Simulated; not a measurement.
# La2Ge4B2Li, r2SCAN: a self-consistent calculation at fixed positions

Program: an electronic-structure code (development build), plane waves with its own PAW datasets. The cell is a known structure type with other elements put in, then strained and with its atoms displaced. It was generated, and needn't be a real material.

## Input

Lengths are in Å, energies in eV and positions fractional. Keys for the starting density, mixing and convergence are left out.

```yaml
crystal:
  lattice:
    - [4.151047, 0.001859, -0.034147]
    - [2.070801, -10.540098, -0.047567]
    - [0.035994, -0.012652, -4.235045]
  atoms:
    - { symbol: La, position: [0.168695, 0.66589, 0.00292] }
    - { symbol: La, position: [0.852845, 0.333026, 0.008404] }
    - { symbol: Ge, position: [0.045198, 0.900968, 0.459701] }
    - { symbol: Ge, position: [0.942978, 0.108518, 0.509605] }
    - { symbol: Ge, position: [0.419024, 0.114216, 0.988414] }
    - { symbol: Ge, position: [0.607723, 0.898109, 0.990685] }
    - { symbol: B, position: [0.265523, 0.424774, 0.516153] }
    - { symbol: B, position: [0.711721, 0.580873, 0.534354] }
    - { symbol: Li, position: [0.999867, 0.000277, 0.998664] }
kpoints:
  mp_grid: { grid: [5, 2, 4], shift: [0.0, 0.0, 0.0] }
magnetization:
  spin_polarized: false
scf:
  occupations: { method: cold, width: 0.1004 }
  lower_state_search: "off"
hamiltonian:
  pseudopotentials: { kind: paw }
  xc: r2scan
basis:
  ecutwfc: 500
```

## Result

- Free energy: -30255.8809 eV per cell, -3361.7645 eV per atom (its zero depends on the PAW datasets)
- Energy extrapolated to zero smearing: -30255.8852 eV per cell
- Valence electrons: 87
- k-points at the start of the run: 22
- Spin: not polarised

Electrons near each atom are the smooth valence density's integral over a sphere (radii in Å: La 1.40, Ge 1.40, B 1.15, Li 1.40). The spheres may overlap, only waves up to 11 Å⁻¹ are summed, and the values aren't ionic charges.

| Atom | Electrons |
|---|---|
| La 1 | 8.13 |
| La 2 | 8.17 |
| Ge 3 | 13.18 |
| Ge 4 | 13.15 |
| Ge 5 | 13.10 |
| Ge 6 | 13.13 |
| B 7 | 2.17 |
| B 8 | 2.17 |
| Li 9 | 4.04 |

Long-wave Fourier components of the smooth valence density, as its integral over the cell times exp(-iG·r), in electrons:

| h k l | d, Å | Re | Im |
|---|---|---|---|
| 0 1 0 | 10.541 | 30.3 | -1.41 |
| 0 2 0 | 5.270 | 8.99 | -0.92 |
| 0 0 1 | 4.235 | 11.2 | -0.45 |
| 1 0 0 | 4.073 | 10.9 | 1.85 |
| 1 1 0 | 4.072 | 5.44 | 2.45 |
| 0 1 1 | 3.937 | 1.51 | -0.96 |
| 0 1 -1 | 3.921 | -2.24 | 0.91 |
| 1 -1 0 | 3.575 | -0.28 | 2.04 |
| 1 2 0 | 3.572 | -8.90 | 2.91 |
| 0 3 0 | 3.514 | -5.62 | 1.95 |
| 0 2 1 | 3.311 | -1.70 | 0.31 |
| 0 2 -1 | 3.292 | -8.64 | 0.25 |
| 1 1 1 | 2.961 | -29.9 | -1.09 |
| 1 -2 0 | 2.959 | 9.14 | -0.65 |

This state isn't known to be the ground state.
